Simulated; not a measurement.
# Gd2Ru5Ga9, PBE: a self-consistent calculation at fixed positions

Program: an electronic-structure code (development build), plane waves with its own PAW datasets. The cell is a known structure type with other elements put in, then strained and with its atoms displaced. It was generated, and needn't be a real material.

## Input

Lengths are in Å, energies in eV and positions fractional. Keys for the starting density, mixing and convergence are left out.

```yaml
crystal:
  lattice:
    - [-0.013772, 6.041644, 0.010502]
    - [6.02861, -0.013772, 0.003682]
    - [3.003381, 3.002417, -6.627125]
  atoms:
    - { symbol: Gd, position: [0.506968, 0.001587, 0.994139] }
    - { symbol: Gd, position: [0.990845, 0.498453, 0.999084] }
    - { symbol: Ru, position: [0.177169, 0.172325, 0.643316] }
    - { symbol: Ru, position: [0.815663, 0.840648, 0.35103] }
    - { symbol: Ru, position: [0.746005, 0.253936, 0.497585] }
    - { symbol: Ru, position: [0.254173, 0.748684, 0.495147] }
    - { symbol: Ru, position: [0.504247, 0.507762, 0.998062] }
    - { symbol: Ga, position: [0.440396, 0.450124, 0.695255] }
    - { symbol: Ga, position: [0.43615, 0.859255, 0.707319] }
    - { symbol: Ga, position: [0.857441, 0.853584, 0.706812] }
    - { symbol: Ga, position: [0.849896, 0.429611, 0.711736] }
    - { symbol: Ga, position: [0.564649, 0.136845, 0.298079] }
    - { symbol: Ga, position: [0.560218, 0.568261, 0.302475] }
    - { symbol: Ga, position: [0.151736, 0.568809, 0.294945] }
    - { symbol: Ga, position: [0.140057, 0.149164, 0.290968] }
    - { symbol: Ga, position: [0.000477, 0.998397, 0.998579] }
kpoints:
  mp_grid: { grid: [3, 4, 3], shift: [0.5, 0.0, 0.0] }
magnetization:
  spin_polarized: false
scf:
  occupations: { method: fermi_dirac }
  lower_state_search: "off"
hamiltonian:
  pseudopotentials: { kind: paw }
  xc: pbe
basis:
  ecutwfc: 420
```

## Result

- Free energy: -82097.9584 eV per cell, -5131.1224 eV per atom (its zero depends on the PAW datasets)
- Energy extrapolated to zero smearing: -82097.1398 eV per cell
- Valence electrons: 233
- k-points at the start of the run: 19
- Spin: not polarised

Electrons near each atom are the smooth valence density's integral over a sphere (radii in Å: Gd 1.40, Ru 1.40, Ga 1.40). The spheres may overlap, only waves up to 11 Å⁻¹ are summed, and the values aren't ionic charges.

| Atom | Electrons |
|---|---|
| Gd 1 | 16.05 |
| Gd 2 | 16.03 |
| Ru 3 | 15.26 |
| Ru 4 | 15.31 |
| Ru 5 | 15.43 |
| Ru 6 | 15.47 |
| Ru 7 | 15.39 |
| Ga 8 | 12.55 |
| Ga 9 | 12.55 |
| Ga 10 | 12.52 |
| Ga 11 | 12.50 |
| Ga 12 | 12.60 |
| Ga 13 | 12.61 |
| Ga 14 | 12.49 |
| Ga 15 | 12.48 |
| Ga 16 | 12.40 |

Long-wave Fourier components of the smooth valence density, as its integral over the cell times exp(-iG·r), in electrons:

| h k l | d, Å | Re | Im |
|---|---|---|---|
| 0 0 1 | 6.634 | -15.1 | 0.13 |
| 1 0 0 | 5.506 | -6.02 | 2.26 |
| 1 0 1 | 5.491 | -1.91 | 1.89 |
| 0 1 0 | 5.491 | -2.52 | 1.12 |
| 0 1 1 | 5.486 | -3.88 | -0.20 |
| 1 -1 0 | 4.277 | 0.94 | 3.34 |
| 1 1 1 | 4.258 | 1.23 | -1.47 |
| 1 -1 -1 | 3.597 | 0.47 | -1.19 |
| 1 -1 1 | 3.592 | 6.78 | -1.46 |
| 1 1 0 | 3.589 | 6.95 | -1.83 |
| 1 1 2 | 3.578 | 3.99 | -0.22 |
| 1 0 -1 | 3.575 | -1.31 | 1.99 |
| 0 1 -1 | 3.568 | -4.14 | 1.46 |
| 0 1 2 | 3.564 | -7.07 | 0.34 |

This state isn't known to be the ground state.
